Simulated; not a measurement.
# S4Au3Ta, r2SCAN: a self-consistent calculation at fixed positions

Program: an electronic-structure code (development build), plane waves with its own PAW datasets. The cell is a known structure type with other elements put in, at an estimated volume. It was generated, and needn't be a real material.

## Input

Lengths are in Å, energies in eV and positions fractional. Keys for the starting density, mixing and convergence are left out.

```yaml
crystal:
  lattice:
    - [-3.554803, 3.554803, 3.554803]
    - [3.554803, -3.554803, 3.554803]
    - [3.554803, 3.554803, -3.554803]
  atoms:
    - { symbol: S, position: [0.36, 0.36, 0.36] }
    - { symbol: S, position: [0.64, 0.0, 0.0] }
    - { symbol: S, position: [0.0, 0.0, 0.64] }
    - { symbol: S, position: [0.0, 0.64, 0.0] }
    - { symbol: Au, position: [0.0, 0.5, 0.5] }
    - { symbol: Au, position: [0.5, 0.0, 0.5] }
    - { symbol: Au, position: [0.5, 0.5, 0.0] }
    - { symbol: Ta, position: [0.0, 0.0, 0.0] }
kpoints:
  mp_grid: { grid: [4, 4, 4], shift: [0.5, 0.5, 0.5] }
magnetization:
  spin_polarized: false
scf:
  occupations: { method: fermi_dirac, width: 0.0209 }
  lower_state_search: "off"
hamiltonian:
  pseudopotentials: { kind: paw }
  xc: r2scan
basis:
  ecutwfc: 500
```

## Result

- Free energy: -53057.6317 eV per cell, -6632.2040 eV per atom (its zero depends on the PAW datasets)
- Energy extrapolated to zero smearing: -53057.6273 eV per cell
- Valence electrons: 94
- k-points at the start of the run: 6
- Spin: not polarised

Electrons near each atom are the smooth valence density's integral over a sphere (radii in Å: S 1.32, Au 1.40, Ta 1.40). The spheres may overlap, only waves up to 11 Å⁻¹ are summed, and the values aren't ionic charges.

| Atom | Electrons |
|---|---|
| S 1 | 5.39 |
| S 2 | 5.39 |
| S 3 | 5.39 |
| S 4 | 5.39 |
| Au 5 | 17.54 |
| Au 6 | 17.54 |
| Au 7 | 17.54 |
| Ta 8 | 11.74 |

Long-wave Fourier components of the smooth valence density, as its integral over the cell times exp(-iG·r), in electrons:

| h k l | d, Å | Re | Im |
|---|---|---|---|
| 0 0 1 | 5.027 | -2.76 | 0.00 |
| 0 1 0 | 5.027 | -2.76 | 0.00 |
| 0 1 -1 | 5.027 | -2.76 | 0.00 |
| 1 0 0 | 5.027 | -2.76 | 0.00 |
| 1 0 -1 | 5.027 | -2.76 | 0.00 |
| 1 -1 0 | 5.027 | -2.76 | 0.00 |
| 1 1 -1 | 3.555 | 39.3 | 0.00 |
| 1 -1 1 | 3.555 | 39.3 | 0.00 |
| 1 -1 -1 | 3.555 | 39.3 | 0.00 |
| 0 1 1 | 2.902 | -6.24 | 6.29 |
| 0 1 -2 | 2.902 | -6.24 | 6.29 |
| 0 2 -1 | 2.902 | -6.24 | -6.29 |
| 1 0 1 | 2.902 | -6.24 | 6.29 |
| 1 0 -2 | 2.902 | -6.24 | 6.29 |

This state isn't known to be the ground state.
